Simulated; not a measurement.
# Si5As10, a composed functional: a self-consistent calculation at fixed positions

Program: an electronic-structure code (development build), plane waves with its own PAW datasets. The cell is a slab in vacuum. It was generated, and needn't be a real material.

## Input

Lengths are in Å, energies in eV and positions fractional. Keys for the starting density, mixing and convergence are left out.

```yaml
crystal:
  lattice:
    - [4.795905, 0.0, 0.0]
    - [-2.577896, -4.141352, 0.0]
    - [0.0, 0.0, 35.09245701]
  atoms:
    - { symbol: Si, position: [0.803239, 0.163352, 0.26667436] }
    - { symbol: Si, position: [0.48806, 0.472814, 0.38698026] }
    - { symbol: Si, position: [0.129144, 0.875448, 0.50021224] }
    - { symbol: Si, position: [0.7772, 0.148764, 0.61816075] }
    - { symbol: Si, position: [0.480248, 0.570733, 0.71993026] }
    - { symbol: As, position: [0.490846, 0.492165, 0.29971204] }
    - { symbol: As, position: [0.195379, 0.84313, 0.41878137] }
    - { symbol: As, position: [0.831609, 0.190093, 0.53094515] }
    - { symbol: As, position: [0.453432, 0.536833, 0.63751978] }
    - { symbol: As, position: [0.152902, 0.854495, 0.75778271] }
    - { symbol: As, position: [0.183326, 0.858661, 0.2422173] }
    - { symbol: As, position: [0.82665, 0.178519, 0.36002812] }
    - { symbol: As, position: [0.49521, 0.504175, 0.46886893] }
    - { symbol: As, position: [0.123732, 0.877335, 0.58833466] }
    - { symbol: As, position: [0.856818, 0.238805, 0.69773675] }
kpoints:
  mp_grid: { grid: [5, 4, 1], shift: [0.5, 0.0, 0.0] }
magnetization:
  spin_polarized: false
scf:
  occupations: { method: fermi_dirac }
  lower_state_search: "off"
hamiltonian:
  pseudopotentials: { kind: paw }
  xc: { exchange: r2scan, correlation: pbe }
efield:
  axis: 3
  dipole_correction: true
basis:
  ecutwfc: 500
```

## Result

- Free energy: -51818.1378 eV per cell, -3454.5425 eV per atom (its zero depends on the PAW datasets)
- Energy extrapolated to zero smearing: -51817.9404 eV per cell
- Valence electrons: 170
- k-points at the start of the run: 11
- Spin: not polarised

Electrons near each atom are the smooth valence density's integral over a sphere (radii in Å: Si 1.40, As 1.40). The spheres may overlap, only waves up to 11 Å⁻¹ are summed, and the values aren't ionic charges.

| Atom | Electrons |
|---|---|
| Si 1 | 2.71 |
| Si 2 | 2.76 |
| Si 3 | 2.77 |
| Si 4 | 2.87 |
| Si 5 | 2.75 |
| As 6 | 13.57 |
| As 7 | 13.64 |
| As 8 | 13.60 |
| As 9 | 13.72 |
| As 10 | 13.55 |
| As 11 | 13.62 |
| As 12 | 13.60 |
| As 13 | 13.65 |
| As 14 | 13.64 |
| As 15 | 13.69 |

Long-wave Fourier components of the smooth valence density, as its integral over the cell times exp(-iG·r), in electrons:

| h k l | d, Å | Re | Im |
|---|---|---|---|
| 0 0 1 | 35.093 | -93.3 | 0.39 |
| 0 0 2 | 17.546 | -19.1 | -1.72 |
| 0 0 3 | 11.697 | 24.8 | 1.26 |
| 0 0 4 | 8.773 | 16.8 | 2.16 |
| 0 0 5 | 7.019 | -4.18 | -4.75 |
| 0 0 6 | 5.849 | -21.5 | 3.90 |
| 0 0 7 | 5.013 | 1.92 | -2.14 |
| 0 0 8 | 4.387 | 17.9 | 1.75 |
| 1 -1 0 | 4.228 | -4.20 | -8.10 |
| 1 -1 1 | 4.197 | -6.94 | -8.17 |
| 1 -1 -1 | 4.197 | 2.30 | -0.26 |
| 0 1 0 | 4.141 | 4.77 | 4.36 |
| 0 1 1 | 4.113 | 3.37 | 7.63 |
| 0 1 -1 | 4.113 | 0.92 | 2.04 |

This state isn't known to be the ground state.
